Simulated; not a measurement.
# Ni2Pt2V2, a composed functional: a self-consistent calculation at fixed positions

Program: an electronic-structure code (development build), plane waves with its own PAW datasets. The cell is a known structure type with other elements put in, at an estimated volume. It was generated, and needn't be a real material.

## Input

Lengths are in Å, energies in eV and positions fractional. Keys for the starting density, mixing and convergence are left out.

```yaml
crystal:
  lattice:
    - [4.093475, 0.0, 0.0]
    - [-2.046737, 3.545055, 0.0]
    - [0.0, 0.0, 5.273849]
  atoms:
    - { symbol: Ni, position: [0.3333, 0.6667, 0.75], spin: 2.0 }
    - { symbol: Ni, position: [0.6666, 0.3333, 0.25], spin: 2.0 }
    - { symbol: Pt, position: [0.3333, 0.6667, 0.25] }
    - { symbol: Pt, position: [0.6666, 0.3333, 0.75] }
    - { symbol: V, position: [0.0, 0.0, 0.0], spin: 2.0 }
    - { symbol: V, position: [0.0, 0.0, 0.5], spin: 2.0 }
kpoints:
  mp_grid: { grid: [5, 5, 4], shift: [0, 0, 0] }
magnetization:
  spin_polarized: true
scf:
  occupations: { method: fermi_dirac, width: 0.1277 }
hamiltonian:
  pseudopotentials: { kind: paw }
  xc:
    exchange: pbe
    correlation: pbe
    exx: [{ coeff: 0.363, omega: 0.838 }, { coeff: 0.045 }]
basis:
  ecutwfc: 420
```

## Result

- Free energy: -42549.7433 eV per cell, -7091.6239 eV per atom (its zero depends on the PAW datasets)
- Energy extrapolated to zero smearing: -42549.6469 eV per cell
- Valence electrons: 98
- k-points at the start of the run: 27
- Spin: collinear
- Total spin moment of the cell: about 1.7 μB

Electrons near each atom are the smooth valence density's integral over a sphere (radii in Å: Ni 1.38, Pt 1.40, V 1.40). The spheres may overlap, only waves up to 11 Å⁻¹ are summed, and the values aren't ionic charges. The spin moments are the program's own, from other spheres that don't overlap.

| Atom | Electrons | Spin moment, μB |
|---|---|---|
| Ni 1 | 18.26 | 0.98 |
| Ni 2 | 18.26 | 0.98 |
| Pt 3 | 17.45 | 0.13 |
| Pt 4 | 17.45 | 0.13 |
| V 5 | 12.33 | -1.82 |
| V 6 | 12.32 | 1.55 |

Long-wave Fourier components of the smooth valence density, as its integral over the cell times exp(-iG·r), in electrons:

| h k l | d, Å | Re | Im |
|---|---|---|---|
| 0 1 0 | 3.545 | -8.51 | 0.00 |
| 1 -1 0 | 3.545 | -8.51 | -0.01 |
| 1 0 0 | 3.545 | -8.51 | -0.01 |
| 0 1 1 | 2.942 | -4.90 | 0.00 |
| 0 1 -1 | 2.942 | 4.91 | 0.00 |
| 1 0 1 | 2.942 | 4.91 | 0.00 |
| 1 0 -1 | 2.942 | -4.88 | 0.00 |
| 1 -1 1 | 2.942 | -4.88 | 0.00 |
| 1 -1 -1 | 2.942 | 4.91 | 0.00 |
| 0 0 2 | 2.637 | -29.4 | 0.00 |
| 0 1 2 | 2.116 | 29.9 | 0.00 |
| 0 1 -2 | 2.116 | 29.9 | 0.00 |
| 1 -1 2 | 2.116 | 29.9 | 0.02 |
| 1 -1 -2 | 2.116 | 29.9 | 0.01 |

This state isn't known to be the ground state.
